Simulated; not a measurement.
# Pb2O6Rb4, a composed functional: a self-consistent calculation at fixed positions

Program: an electronic-structure code (development build), plane waves with its own PAW datasets. The cell is a slab in vacuum. It was generated, and needn't be a real material.

## Input

Lengths are in Å, energies in eV and positions fractional. Keys for the starting density, mixing and convergence are left out.

```yaml
crystal:
  lattice:
    - [6.551095, 0.0, 0.0]
    - [-0.0384, -5.848857, 0.0]
    - [0.0, 0.0, 21.68437169]
  atoms:
    - { symbol: Pb, position: [0.143688, 0.756203, 0.41312125] }
    - { symbol: Pb, position: [0.035958, 0.240092, 0.46493129] }
    - { symbol: O, position: [0.283322, 0.004068, 0.47836405] }
    - { symbol: O, position: [0.931052, 0.492904, 0.40836715] }
    - { symbol: O, position: [0.927581, 0.002749, 0.40651504] }
    - { symbol: O, position: [0.262036, 0.492857, 0.4773326] }
    - { symbol: O, position: [0.693461, 0.79582, 0.60801262] }
    - { symbol: O, position: [0.828815, 0.317219, 0.54706004] }
    - { symbol: Rb, position: [0.633768, 0.737359, 0.49657138] }
    - { symbol: Rb, position: [0.544366, 0.25443, 0.39198738] }
    - { symbol: Rb, position: [0.073384, 0.739594, 0.58671162] }
    - { symbol: Rb, position: [0.454145, 0.243333, 0.57511323] }
kpoints:
  mp_grid: { grid: [3, 3, 1], shift: [0.0, 0.0, 0.0] }
magnetization:
  spin_polarized: false
scf:
  occupations: { method: fermi_dirac, width: 0.0796 }
  lower_state_search: "off"
hamiltonian:
  pseudopotentials: { kind: paw }
  xc: { exchange: r2scan, correlation: pbe }
efield:
  axis: 3
  dipole_correction: true
basis:
  ecutwfc: 500
```

## Result

- Free energy: -40354.9396 eV per cell, -3362.9116 eV per atom (its zero depends on the PAW datasets)
- Energy extrapolated to zero smearing: -40354.8107 eV per cell
- Valence electrons: 100
- k-points at the start of the run: 5
- Spin: not polarised

Electrons near each atom are the smooth valence density's integral over a sphere (radii in Å: Pb 1.40, O 0.95, Rb 1.40). The spheres may overlap, only waves up to 11 Å⁻¹ are summed, and the values aren't ionic charges.

| Atom | Electrons |
|---|---|
| Pb 1 | 12.26 |
| Pb 2 | 12.37 |
| O 3 | 5.66 |
| O 4 | 5.72 |
| O 5 | 5.75 |
| O 6 | 5.68 |
| O 7 | 5.41 |
| O 8 | 5.49 |
| Rb 9 | 7.54 |
| Rb 10 | 7.48 |
| Rb 11 | 7.50 |
| Rb 12 | 7.51 |

Long-wave Fourier components of the smooth valence density, as its integral over the cell times exp(-iG·r), in electrons:

| h k l | d, Å | Re | Im |
|---|---|---|---|
| 0 0 1 | 21.684 | -88.7 | -10.0 |
| 0 0 2 | 10.842 | 59.3 | 16.6 |
| 0 0 3 | 7.228 | -23.5 | -18.3 |
| 1 0 0 | 6.551 | 16.1 | -5.35 |
| 1 0 1 | 6.271 | -19.9 | -1.86 |
| 1 0 -1 | 6.271 | -9.22 | 13.6 |
| 0 1 0 | 5.849 | -0.53 | -0.32 |
| 0 1 1 | 5.647 | -2.56 | 1.43 |
| 0 1 -1 | 5.647 | 4.23 | 1.39 |
| 1 0 2 | 5.607 | 19.7 | 6.57 |
| 1 0 -2 | 5.607 | 0.86 | -20.7 |
| 0 0 4 | 5.421 | -6.00 | 15.5 |
| 0 1 2 | 5.148 | 2.93 | -3.87 |
| 0 1 -2 | 5.148 | -6.02 | -4.40 |

This state isn't known to be the ground state.
